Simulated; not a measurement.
# Sb4Se4I4, r2SCAN: a self-consistent calculation at fixed positions

Program: an electronic-structure code (development build), plane waves with its own PAW datasets. The cell matches entry 1008204 of the Crystallography Open Database, at 1.002 times its volume per atom.

## Input

Lengths are in Å, energies in eV and positions fractional. Keys for the starting density, mixing and convergence are left out.

```yaml
crystal:
  lattice:
    - [8.705322, 0.0, 0.0]
    - [0.0, 4.130474, 0.0]
    - [0.0, 0.0, 10.420765]
  atoms:
    - { symbol: Sb, position: [0.1183, 0.25, 0.1285] }
    - { symbol: Sb, position: [0.3817, 0.75, 0.6285] }
    - { symbol: Sb, position: [0.6183, 0.25, 0.3715] }
    - { symbol: Sb, position: [0.8817, 0.75, 0.8715] }
    - { symbol: Se, position: [0.8346, 0.25, 0.0482] }
    - { symbol: Se, position: [0.6654, 0.75, 0.5482] }
    - { symbol: Se, position: [0.3346, 0.25, 0.4518] }
    - { symbol: Se, position: [0.1654, 0.75, 0.9518] }
    - { symbol: I, position: [0.5156, 0.25, 0.8265] }
    - { symbol: I, position: [0.9844, 0.75, 0.3265] }
    - { symbol: I, position: [0.0156, 0.25, 0.6735] }
    - { symbol: I, position: [0.4844, 0.75, 0.1735] }
kpoints:
  mp_grid: { grid: [2, 4, 2], shift: [0.5, 0.0, 0.0] }
magnetization:
  spin_polarized: false
scf:
  occupations: { method: fermi_dirac, width: 0.0104 }
  lower_state_search: "off"
hamiltonian:
  pseudopotentials: { kind: paw }
  xc: r2scan
basis:
  ecutwfc: 500
```

## Result

- Free energy: -78025.2948 eV per cell, -6502.1079 eV per atom (its zero depends on the PAW datasets)
- Energy extrapolated to zero smearing: -78025.2948 eV per cell
- Valence electrons: 192
- k-points at the start of the run: 6
- Spin: not polarised

Electrons near each atom are the smooth valence density's integral over a sphere (radii in Å: Sb 1.40, Se 1.40, I 1.40). The spheres may overlap, only waves up to 11 Å⁻¹ are summed, and the values aren't ionic charges.

| Atom | Electrons |
|---|---|
| Sb 1 | 12.88 |
| Sb 2 | 12.88 |
| Sb 3 | 12.88 |
| Sb 4 | 12.88 |
| Se 5 | 15.00 |
| Se 6 | 15.00 |
| Se 7 | 15.00 |
| Se 8 | 15.00 |
| I 9 | 15.08 |
| I 10 | 15.08 |
| I 11 | 15.08 |
| I 12 | 15.08 |

Long-wave Fourier components of the smooth valence density, as its integral over the cell times exp(-iG·r), in electrons:

| h k l | d, Å | Re | Im |
|---|---|---|---|
| 1 0 1 | 6.681 | 27.1 | 0.00 |
| 1 0 -1 | 6.681 | 27.1 | 0.00 |
| 0 0 2 | 5.210 | 11.2 | 0.00 |
| 1 0 2 | 4.471 | -8.73 | 0.00 |
| 1 0 -2 | 4.471 | 8.73 | 0.00 |
| 2 0 0 | 4.353 | 29.2 | 0.00 |
| 2 0 1 | 4.016 | -8.99 | 0.00 |
| 2 0 -1 | 4.016 | 8.99 | 0.00 |
| 0 1 1 | 3.840 | -1.92 | 0.00 |
| 0 1 -1 | 3.840 | 1.92 | 0.00 |
| 1 1 1 | 3.513 | 22.8 | 0.00 |
| 1 1 -1 | 3.513 | 22.8 | 0.00 |
| 1 -1 1 | 3.513 | -22.8 | 0.00 |
| 1 -1 -1 | 3.513 | -22.8 | 0.00 |

This state isn't known to be the ground state.
